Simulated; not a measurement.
# BaIn, HSE06: a self-consistent calculation at fixed positions

Program: an electronic-structure code (development build), plane waves with its own PAW datasets. The cell is a known structure type with other elements put in, at an estimated volume. It was generated, and needn't be a real material.

## Input

Lengths are in Å, energies in eV and positions fractional. Keys for the starting density, mixing and convergence are left out.

```yaml
crystal:
  lattice:
    - [1.929905, 3.342687, 0.0]
    - [-1.929905, 3.342687, 0.0]
    - [0.0, -2.228458, 4.701716]
  atoms:
    - { symbol: Ba, position: [0.0, 0.0, 0.0] }
    - { symbol: In, position: [0.5, 0.5, 0.5] }
kpoints:
  mp_grid: { grid: [4, 4, 2], shift: [0, 0, 0] }
magnetization:
  spin_polarized: false
scf:
  occupations: { method: fermi_dirac, width: 0.0171 }
hamiltonian:
  pseudopotentials: { kind: paw }
  xc: hse06
basis:
  ecutwfc: 420
```

## Result

The hybrid ran on the mesh above. Its free energy and density were then corrected to a 6×6×4 mesh, by adding the change that a PBE run showed between the two meshes.

- Free energy: -11555.5694 eV per cell, -5777.7847 eV per atom (its zero depends on the PAW datasets)
- Valence electrons: 23
- k-points at the start of the run: 14
- Spin: not polarised

Electrons near each atom are the smooth valence density's integral over a sphere (radii in Å: Ba 1.40, In 1.40). The spheres may overlap, only waves up to 11 Å⁻¹ are summed, and the values aren't ionic charges.

| Atom | Electrons |
|---|---|
| Ba 1 | 7.51 |
| In 2 | 11.55 |

Long-wave Fourier components of the smooth valence density, as its integral over the cell times exp(-iG·r), in electrons:

| h k l | d, Å | Re | Im |
|---|---|---|---|
| 0 0 1 | 4.702 | -4.04 | 0.00 |
| 0 1 0 | 3.253 | -4.21 | 0.00 |
| 1 0 0 | 3.253 | -4.21 | 0.00 |
| 1 1 -1 | 3.253 | -4.21 | 0.00 |
| 0 1 -1 | 3.021 | 11.1 | 0.00 |
| 1 0 -1 | 3.021 | 11.1 | 0.00 |
| 1 1 0 | 3.021 | 11.0 | 0.00 |
| 0 1 1 | 2.426 | 8.09 | 0.00 |
| 1 0 1 | 2.426 | 8.09 | 0.00 |
| 1 1 -2 | 2.426 | 8.09 | 0.00 |
| 0 0 2 | 2.351 | 7.57 | 0.00 |
| 1 1 1 | 2.156 | -3.71 | 0.00 |
| 0 1 -2 | 2.156 | -3.72 | 0.00 |
| 1 0 -2 | 2.156 | -3.72 | 0.00 |

This state isn't known to be the ground state.
